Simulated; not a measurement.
# YSi2PdRh, revPBE: a self-consistent calculation at fixed positions

Program: an electronic-structure code (development build), plane waves with its own PAW datasets. The cell is a crystal's, with a point defect. It was generated, and needn't be a real material.

## Input

Lengths are in Å, energies in eV and positions fractional. Keys for the starting density, mixing and convergence are left out.

```yaml
crystal:
  lattice:
    - [0.015812, 4.092883, 0.144549]
    - [3.990102, 0.015812, 0.145267]
    - [1.82421, 1.876486, -4.707121]
  atoms:
    - { symbol: "Y", position: [0.999652, 0.012452, 0.008288] }
    - { symbol: Si, position: [0.338426, 0.403931, 0.245308] }
    - { symbol: Si, position: [0.610544, 0.637251, 0.754401] }
    - { symbol: Pd, position: [0.745211, 0.250015, 0.49441] }
    - { symbol: Rh, position: [0.254508, 0.691239, 0.511664] }
kpoints:
  mp_grid: { grid: [5, 5, 4], shift: [0.0, 0.5, 0.5] }
magnetization:
  spin_polarized: false
scf:
  occupations: { method: gaussian, width: 0.1802 }
  lower_state_search: "off"
hamiltonian:
  pseudopotentials: { kind: paw }
  xc: revpbe
basis:
  ecutwfc: 420
```

## Result

- Free energy: -18519.4975 eV per cell, -3703.8995 eV per atom (its zero depends on the PAW datasets)
- Energy extrapolated to zero smearing: -18519.4757 eV per cell
- Valence electrons: 54
- k-points at the start of the run: 50
- Spin: not polarised

Electrons near each atom are the smooth valence density's integral over a sphere (radii in Å: Y 1.40, Si 1.40, Pd 1.40, Rh 1.40). The spheres may overlap, only waves up to 11 Å⁻¹ are summed, and the values aren't ionic charges.

| Atom | Electrons |
|---|---|
| Y 1 | 8.93 |
| Si 2 | 4.35 |
| Si 3 | 4.06 |
| Pd 4 | 17.79 |
| Rh 5 | 16.85 |

Long-wave Fourier components of the smooth valence density, as its integral over the cell times exp(-iG·r), in electrons:

| h k l | d, Å | Re | Im |
|---|---|---|---|
| 0 0 1 | 4.833 | -21.0 | 0.08 |
| 1 0 0 | 3.863 | 3.51 | 0.52 |
| 0 1 0 | 3.780 | -0.69 | -1.95 |
| 1 0 1 | 3.670 | 5.93 | -1.71 |
| 0 1 1 | 3.591 | 7.14 | 0.91 |
| 1 1 1 | 2.857 | -14.4 | -4.06 |
| 1 -1 0 | 2.846 | -14.0 | 4.66 |
| 1 0 -1 | 2.623 | 4.97 | -0.46 |
| 0 1 -1 | 2.599 | 9.58 | 1.53 |
| 1 1 0 | 2.578 | 23.2 | 3.10 |
| 1 -1 1 | 2.455 | 21.6 | -3.26 |
| 1 -1 -1 | 2.450 | 21.8 | -2.42 |
| 1 0 2 | 2.446 | 2.05 | 0.63 |
| 0 1 2 | 2.420 | 3.20 | -1.87 |

This state isn't known to be the ground state.
